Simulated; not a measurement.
# Ca3GeO, a composed functional: a self-consistent calculation at fixed positions

Program: an electronic-structure code (development build), plane waves with its own PAW datasets. The cell is a slab in vacuum. It was generated, and needn't be a real material.

## Input

Lengths are in Å, energies in eV and positions fractional. Keys for the starting density, mixing and convergence are left out.

```yaml
crystal:
  lattice:
    - [4.836989, 0.0, 0.0]
    - [0.054578, -4.752347, 0.0]
    - [0.0, 0.0, 15.124553]
  atoms:
    - { symbol: Ca, position: [0.525663, 0.983969, 0.221175] }
    - { symbol: Ca, position: [0.081823, 0.966591, 0.070123] }
    - { symbol: Ca, position: [0.978583, 0.460959, 0.209529] }
    - { symbol: Ge, position: [0.457073, 0.468104, 0.074541] }
    - { symbol: O, position: [0.983463, 0.972955, 0.248891] }
kpoints:
  mp_grid: { grid: [4, 4, 1], shift: [0.0, 0.0, 0.0] }
magnetization:
  spin_polarized: false
scf:
  occupations: { method: fermi_dirac }
  lower_state_search: "off"
hamiltonian:
  pseudopotentials: { kind: paw }
  xc: { exchange: { rpbe: 0.34, pbe: 0.66 }, correlation: pbesol }
basis:
  ecutwfc: 420
```

## Result

- Free energy: -10339.9388 eV per cell, -2067.9878 eV per atom (its zero depends on the PAW datasets)
- Energy extrapolated to zero smearing: -10339.9318 eV per cell
- Valence electrons: 50
- k-points at the start of the run: 10
- Spin: not polarised

Electrons near each atom are the smooth valence density's integral over a sphere (radii in Å: Ca 1.40, Ge 1.40, O 0.95). The spheres may overlap, only waves up to 11 Å⁻¹ are summed, and the values aren't ionic charges.

| Atom | Electrons |
|---|---|
| Ca 1 | 8.53 |
| Ca 2 | 8.43 |
| Ca 3 | 8.53 |
| Ge 4 | 12.82 |
| O 5 | 5.58 |

Long-wave Fourier components of the smooth valence density, as its integral over the cell times exp(-iG·r), in electrons:

| h k l | d, Å | Re | Im |
|---|---|---|---|
| 0 0 1 | 15.125 | 25.4 | -35.2 |
| 0 0 2 | 7.562 | -8.40 | -25.1 |
| 0 0 3 | 5.042 | -5.82 | -1.81 |
| 1 0 0 | 4.837 | 0.41 | -4.11 |
| 0 1 0 | 4.752 | 1.08 | -0.99 |
| 1 0 1 | 4.607 | -4.35 | -8.62 |
| 1 0 -1 | 4.607 | -3.72 | -2.63 |
| 0 1 1 | 4.534 | -4.97 | -4.62 |
| 0 1 -1 | 4.534 | -4.00 | 2.47 |
| 1 0 2 | 4.075 | -11.8 | -3.04 |
| 1 0 -2 | 4.075 | -3.33 | -9.59 |
| 0 1 2 | 4.024 | -9.45 | 4.03 |
| 0 1 -2 | 4.024 | -6.85 | -5.06 |
| 0 0 4 | 3.781 | 8.97 | -6.68 |

This state isn't known to be the ground state.
